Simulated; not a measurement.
# Pt3Cu9, LDA: a self-consistent calculation at fixed positions

Program: an electronic-structure code (development build), plane waves with its own PAW datasets. The cell is a slab in vacuum. It was generated, and needn't be a real material.

## Input

Lengths are in Å, energies in eV and positions fractional. Keys for the starting density, mixing and convergence are left out.

```yaml
crystal:
  lattice:
    - [3.647865, 0.0, 0.0]
    - [-0.08435, 3.583597, 0.0]
    - [0.0, 0.0, 18.743472]
  atoms:
    - { symbol: Pt, position: [0.956668, 0.914428, 0.051127] }
    - { symbol: Pt, position: [0.9928, 0.997949, 0.242985] }
    - { symbol: Pt, position: [0.010236, 0.045645, 0.452122] }
    - { symbol: Cu, position: [0.973968, 0.522373, 0.161928] }
    - { symbol: Cu, position: [0.988636, 0.605773, 0.363276] }
    - { symbol: Cu, position: [0.996489, 0.59372, 0.571961] }
    - { symbol: Cu, position: [0.407344, 0.026067, 0.140868] }
    - { symbol: Cu, position: [0.437963, 0.073818, 0.346259] }
    - { symbol: Cu, position: [0.464369, 0.079945, 0.553292] }
    - { symbol: Cu, position: [0.524289, 0.446139, 0.050654] }
    - { symbol: Cu, position: [0.470403, 0.531095, 0.255685] }
    - { symbol: Cu, position: [0.469799, 0.58687, 0.454314] }
kpoints:
  mp_grid: { grid: [5, 5, 1], shift: [0.5, 0.0, 0.0] }
magnetization:
  spin_polarized: false
scf:
  occupations: { method: fermi_dirac }
  lower_state_search: "off"
hamiltonian:
  pseudopotentials: { kind: paw }
  xc: lda
basis:
  ecutwfc: 420
```

## Result

- Free energy: -95731.7871 eV per cell, -7977.6489 eV per atom (its zero depends on the PAW datasets)
- Energy extrapolated to zero smearing: -95731.6960 eV per cell
- Valence electrons: 225
- k-points at the start of the run: 13
- Spin: not polarised

Electrons near each atom are the smooth valence density's integral over a sphere (radii in Å: Pt 1.40, Cu 1.40). The spheres may overlap, only waves up to 11 Å⁻¹ are summed, and the values aren't ionic charges.

| Atom | Electrons |
|---|---|
| Pt 1 | 17.05 |
| Pt 2 | 17.30 |
| Pt 3 | 17.22 |
| Cu 4 | 19.17 |
| Cu 5 | 19.02 |
| Cu 6 | 18.30 |
| Cu 7 | 18.98 |
| Cu 8 | 18.87 |
| Cu 9 | 18.56 |
| Cu 10 | 18.81 |
| Cu 11 | 18.94 |
| Cu 12 | 18.94 |

Long-wave Fourier components of the smooth valence density, as its integral over the cell times exp(-iG·r), in electrons:

| h k l | d, Å | Re | Im |
|---|---|---|---|
| 0 0 1 | 18.744 | -36.1 | -105 |
| 0 0 2 | 9.372 | 27.3 | -26.6 |
| 0 0 3 | 6.248 | -16.8 | -11.4 |
| 0 0 4 | 4.686 | -2.42 | -29.7 |
| 0 0 5 | 3.749 | 13.7 | 2.79 |
| 1 0 0 | 3.647 | -5.02 | -14.5 |
| 0 1 0 | 3.584 | -5.78 | 12.5 |
| 1 0 1 | 3.580 | -10.3 | 14.1 |
| 1 0 -1 | 3.580 | 8.02 | 7.32 |
| 0 1 1 | 3.520 | 4.05 | -4.62 |
| 0 1 -1 | 3.520 | -5.86 | -9.09 |
| 1 0 2 | 3.399 | -4.17 | 0.32 |
| 1 0 -2 | 3.399 | -8.38 | 7.03 |
| 0 1 2 | 3.347 | -1.80 | 2.61 |

This state isn't known to be the ground state.
